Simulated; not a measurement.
# Zn2Ge2O8Ag4, a composed functional: a self-consistent calculation at fixed positions

Program: an electronic-structure code (development build), plane waves with its own PAW datasets. The cell is a known structure type with other elements put in, at an estimated volume. It was generated, and needn't be a real material.

## Input

Lengths are in Å, energies in eV and positions fractional. Keys for the starting density, mixing and convergence are left out.

```yaml
crystal:
  lattice:
    - [6.932887, 0.0, 0.0]
    - [0.0, 5.464923, 0.0]
    - [0.04119, 0.0, 5.388408]
  atoms:
    - { symbol: Zn, position: [0.0, 0.192, 0.001] }
    - { symbol: Zn, position: [0.5, 0.808, 0.501] }
    - { symbol: Ge, position: [0.252, 0.698, 0.022] }
    - { symbol: Ge, position: [0.752, 0.302, 0.522] }
    - { symbol: O, position: [0.712, 0.587, 0.429] }
    - { symbol: O, position: [0.212, 0.413, 0.929] }
    - { symbol: Ag, position: [0.5, 0.198, 0.001] }
    - { symbol: Ag, position: [0.0, 0.802, 0.501] }
    - { symbol: O, position: [0.299, 0.705, 0.303] }
    - { symbol: O, position: [0.799, 0.295, 0.803] }
    - { symbol: Ag, position: [0.75, 0.7, 0.0] }
    - { symbol: Ag, position: [0.25, 0.3, 0.5] }
    - { symbol: O, position: [0.95, 0.212, 0.352] }
    - { symbol: O, position: [0.45, 0.788, 0.852] }
    - { symbol: O, position: [0.566, 0.15, 0.44] }
    - { symbol: O, position: [0.066, 0.85, 0.94] }
kpoints:
  mp_grid: { grid: [3, 4, 4], shift: [0.0, 0.0, 0.5] }
magnetization:
  spin_polarized: false
scf:
  occupations: { method: gaussian, width: 0.0159 }
  lower_state_search: "off"
hamiltonian:
  pseudopotentials: { kind: paw }
  xc: { exchange: { pbe: 0.87, b88: 0.13 }, correlation: pbesol }
total_charge: -2
basis:
  ecutwfc: 420
```

## Result

- Free energy: -50182.5950 eV per cell, -3136.4122 eV per atom (its zero depends on the PAW datasets)
- Energy extrapolated to zero smearing: -50182.5950 eV per cell
- Valence electrons: 178
- k-points at the start of the run: 18
- Spin: not polarised

Electrons near each atom are the smooth valence density's integral over a sphere (radii in Å: Zn 1.40, Ge 1.40, O 0.95, Ag 1.40). The spheres may overlap, only waves up to 11 Å⁻¹ are summed, and the values aren't ionic charges.

| Atom | Electrons |
|---|---|
| Zn 1 | 12.26 |
| Zn 2 | 12.26 |
| Ge 3 | 17.07 |
| Ge 4 | 17.07 |
| O 5 | 5.88 |
| O 6 | 5.88 |
| Ag 7 | 18.07 |
| Ag 8 | 18.07 |
| O 9 | 6.03 |
| O 10 | 6.03 |
| Ag 11 | 18.05 |
| Ag 12 | 18.05 |
| O 13 | 5.83 |
| O 14 | 5.83 |
| O 15 | 5.94 |
| O 16 | 5.94 |

Long-wave Fourier components of the smooth valence density, as its integral over the cell times exp(-iG·r), in electrons:

| h k l | d, Å | Re | Im |
|---|---|---|---|
| 0 1 0 | 5.465 | -3.29 | 0.00 |
| 1 1 0 | 4.292 | 2.83 | 4.27 |
| 1 -1 0 | 4.292 | -2.83 | -4.27 |
| 1 0 1 | 4.270 | -9.12 | -3.53 |
| 1 0 -1 | 4.239 | -1.22 | -3.00 |
| 0 1 1 | 3.837 | 3.05 | 8.22 |
| 0 1 -1 | 3.837 | -3.05 | 8.22 |
| 2 0 0 | 3.466 | -4.61 | 0.21 |
| 1 1 1 | 3.365 | 0.44 | 0.38 |
| 1 -1 1 | 3.365 | 0.44 | 0.38 |
| 1 1 -1 | 3.349 | -2.13 | 3.32 |
| 1 -1 -1 | 3.349 | -2.13 | 3.32 |
| 2 1 0 | 2.927 | 41.6 | -0.72 |
| 2 -1 0 | 2.927 | 41.6 | -0.72 |

This state isn't known to be the ground state.
